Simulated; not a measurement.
# Fe4Sc12C16, r2SCAN: a self-consistent calculation at fixed positions

Program: an electronic-structure code (development build), plane waves with its own PAW datasets. The cell is strained, with displaced atoms. It was generated, and needn't be a real material.

## Input

Lengths are in Å, energies in eV and positions fractional. Keys for the starting density, mixing and convergence are left out.

```yaml
crystal:
  lattice:
    - [-6.728109, -0.020806, -0.048203]
    - [1.732061, 2.236126, 6.193971]
    - [0.027061, 8.493114, 0.155981]
  atoms:
    - { symbol: Fe, position: [0.75341, 0.004415, 0.000855] }
    - { symbol: Fe, position: [0.246757, 0.003582, 0.001233] }
    - { symbol: Fe, position: [0.250925, 0.98351, 0.512373] }
    - { symbol: Fe, position: [0.747748, 0.998351, 0.5017] }
    - { symbol: Sc, position: [0.49023, 0.993004, 0.253757] }
    - { symbol: Sc, position: [0.00085, 0.004194, 0.249625] }
    - { symbol: Sc, position: [0.003315, 0.999811, 0.754094] }
    - { symbol: Sc, position: [0.503525, 0.997035, 0.747387] }
    - { symbol: Sc, position: [0.406212, 0.617068, 0.599605] }
    - { symbol: Sc, position: [0.897881, 0.617426, 0.593785] }
    - { symbol: Sc, position: [0.907733, 0.624762, 0.097348] }
    - { symbol: Sc, position: [0.402337, 0.616268, 0.090807] }
    - { symbol: Sc, position: [0.090544, 0.373878, 0.909001] }
    - { symbol: Sc, position: [0.595071, 0.37495, 0.901659] }
    - { symbol: Sc, position: [0.594143, 0.374248, 0.414344] }
    - { symbol: Sc, position: [0.099991, 0.381364, 0.40208] }
    - { symbol: C, position: [0.807939, 0.249813, 0.106851] }
    - { symbol: C, position: [0.315673, 0.250092, 0.107023] }
    - { symbol: C, position: [0.312932, 0.249966, 0.599658] }
    - { symbol: C, position: [0.819828, 0.251637, 0.608547] }
    - { symbol: C, position: [0.817754, 0.250521, 0.769862] }
    - { symbol: C, position: [0.315097, 0.255666, 0.76083] }
    - { symbol: C, position: [0.313496, 0.248146, 0.274784] }
    - { symbol: C, position: [0.815294, 0.252089, 0.274258] }
    - { symbol: C, position: [0.189209, 0.749888, 0.394146] }
    - { symbol: C, position: [0.69006, 0.755759, 0.392213] }
    - { symbol: C, position: [0.682179, 0.754405, 0.885125] }
    - { symbol: C, position: [0.187206, 0.750378, 0.89241] }
    - { symbol: C, position: [0.185255, 0.748423, 0.735888] }
    - { symbol: C, position: [0.689984, 0.747376, 0.72928] }
    - { symbol: C, position: [0.686353, 0.743404, 0.233368] }
    - { symbol: C, position: [0.194709, 0.749036, 0.230128] }
kpoints:
  mp_grid: { grid: [3, 3, 3], shift: [0.0, 0.0, 0.5] }
magnetization:
  spin_polarized: false
scf:
  occupations: { method: fermi_dirac }
  lower_state_search: "off"
hamiltonian:
  pseudopotentials: { kind: paw }
  xc: r2scan
basis:
  ecutwfc: 500
```

## Result

- Free energy: -47671.6361 eV per cell, -1489.7386 eV per atom (its zero depends on the PAW datasets)
- Energy extrapolated to zero smearing: -47671.4260 eV per cell
- Valence electrons: 260
- k-points at the start of the run: 14
- Spin: not polarised

Electrons near each atom are the smooth valence density's integral over a sphere (radii in Å: Fe 1.40, Sc 1.40, C 1.06). The spheres may overlap, only waves up to 11 Å⁻¹ are summed, and the values aren't ionic charges.

| Atom | Electrons |
|---|---|
| Fe 1 | 16.26 |
| Fe 2 | 16.26 |
| Fe 3 | 16.35 |
| Fe 4 | 16.32 |
| Sc 5 | 10.02 |
| Sc 6 | 9.99 |
| Sc 7 | 10.03 |
| Sc 8 | 10.03 |
| Sc 9 | 9.90 |
| Sc 10 | 9.90 |
| Sc 11 | 9.84 |
| Sc 12 | 9.87 |
| Sc 13 | 9.89 |
| Sc 14 | 9.88 |
| Sc 15 | 9.90 |
| Sc 16 | 9.91 |
| C 17 | 4.19 |
| C 18 | 4.22 |
| C 19 | 4.29 |
| C 20 | 4.30 |
| C 21 | 4.32 |
| C 22 | 4.27 |
| C 23 | 4.19 |
| C 24 | 4.19 |
| C 25 | 4.26 |
| C 26 | 4.28 |
| C 27 | 4.33 |
| C 28 | 4.37 |
| C 29 | 4.39 |
| C 30 | 4.37 |
| C 31 | 4.25 |
| C 32 | 4.27 |

Long-wave Fourier components of the smooth valence density, as its integral over the cell times exp(-iG·r), in electrons:

| h k l | d, Å | Re | Im |
|---|---|---|---|
| 0 0 1 | 7.936 | -0.68 | 1.81 |
| 1 0 0 | 6.465 | 0.09 | -0.66 |
| 0 1 0 | 6.139 | 41.8 | 0.40 |
| 0 1 1 | 6.001 | 0.44 | -1.16 |
| 1 0 1 | 5.258 | 1.51 | -1.55 |
| 1 -1 0 | 5.234 | -0.77 | 0.39 |
| 1 -1 -1 | 4.917 | 0.81 | 0.38 |
| 1 0 -1 | 4.799 | 2.77 | 0.26 |
| 0 1 -1 | 4.187 | 0.41 | -2.29 |
| 0 1 2 | 4.057 | 27.5 | -1.97 |
| 1 1 1 | 4.016 | 1.77 | 1.24 |
| 1 -1 1 | 3.971 | 2.36 | 1.06 |
| 0 0 2 | 3.968 | 27.3 | -2.12 |
| 1 1 0 | 3.941 | 1.63 | -0.67 |

This state isn't known to be the ground state.
